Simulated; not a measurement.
# Br8Pa2, a composed functional: a self-consistent calculation at fixed positions

Program: an electronic-structure code (development build), plane waves with its own PAW datasets. The cell is strained, with displaced atoms. It was generated, and needn't be a real material.

## Input

Lengths are in Å, energies in eV and positions fractional. Keys for the starting density, mixing and convergence are left out.

```yaml
crystal:
  lattice:
    - [-4.443337, 4.387444, 4.11148]
    - [4.418216, -4.345414, 4.037011]
    - [4.528792, 4.430868, -4.06487]
  atoms:
    - { symbol: Br, position: [0.309255, 0.818031, 0.569739] }
    - { symbol: Br, position: [0.808198, 0.752342, 0.425438] }
    - { symbol: Br, position: [0.704107, 0.810004, 0.940111] }
    - { symbol: Br, position: [0.837758, 0.351843, 0.0611] }
    - { symbol: Br, position: [0.611351, 0.189343, 0.423365] }
    - { symbol: Br, position: [0.187719, 0.631117, 0.923896] }
    - { symbol: Br, position: [0.259273, 0.254311, 0.104819] }
    - { symbol: Br, position: [0.189498, 0.244568, 0.533687] }
    - { symbol: Pa, position: [0.125506, 0.889845, 0.274724] }
    - { symbol: Pa, position: [0.912951, 0.205981, 0.770808] }
kpoints:
  mp_grid: { grid: [3, 3, 3], shift: [0.5, 0.5, 0.5] }
magnetization:
  spin_polarized: false
scf:
  occupations: { method: fermi_dirac }
  lower_state_search: "off"
hamiltonian:
  pseudopotentials: { kind: paw }
  xc: { exchange: { rpbe: 0.56, pbe: 0.44 }, correlation: lda }
basis:
  ecutwfc: 420
```

## Result

- Free energy: -50155.2483 eV per cell, -5015.5248 eV per atom (its zero depends on the PAW datasets)
- Energy extrapolated to zero smearing: -50154.9487 eV per cell
- Valence electrons: 82
- k-points at the start of the run: 14
- Spin: not polarised

Electrons near each atom are the smooth valence density's integral over a sphere (radii in Å: Br 1.40, Pa 1.40). The spheres may overlap, only waves up to 11 Å⁻¹ are summed, and the values aren't ionic charges.

| Atom | Electrons |
|---|---|
| Br 1 | 6.25 |
| Br 2 | 6.15 |
| Br 3 | 6.10 |
| Br 4 | 6.30 |
| Br 5 | 6.19 |
| Br 6 | 6.25 |
| Br 7 | 6.17 |
| Br 8 | 6.28 |
| Pa 9 | 9.78 |
| Pa 10 | 9.81 |

Long-wave Fourier components of the smooth valence density, as its integral over the cell times exp(-iG·r), in electrons:

| h k l | d, Å | Re | Im |
|---|---|---|---|
| 0 0 1 | 6.341 | -0.94 | -2.53 |
| 1 -1 0 | 6.220 | -2.37 | 1.49 |
| 1 0 -1 | 6.043 | 10.3 | 2.51 |
| 1 0 0 | 6.016 | 15.8 | -3.92 |
| 0 1 0 | 6.005 | 9.45 | -3.89 |
| 0 1 -1 | 5.953 | -15.0 | 2.49 |
| 1 -1 -1 | 4.473 | 17.3 | 13.9 |
| 1 -1 1 | 4.408 | -20.4 | 2.40 |
| 1 1 -1 | 4.074 | -6.69 | -1.78 |
| 1 0 -2 | 3.607 | 1.36 | -0.23 |
| 0 1 1 | 3.604 | -3.45 | -4.27 |
| 1 0 1 | 3.589 | -0.18 | 3.86 |
| 2 -1 -1 | 3.575 | 1.08 | 1.10 |
| 0 1 -2 | 3.570 | 3.04 | -0.42 |

This state isn't known to be the ground state.
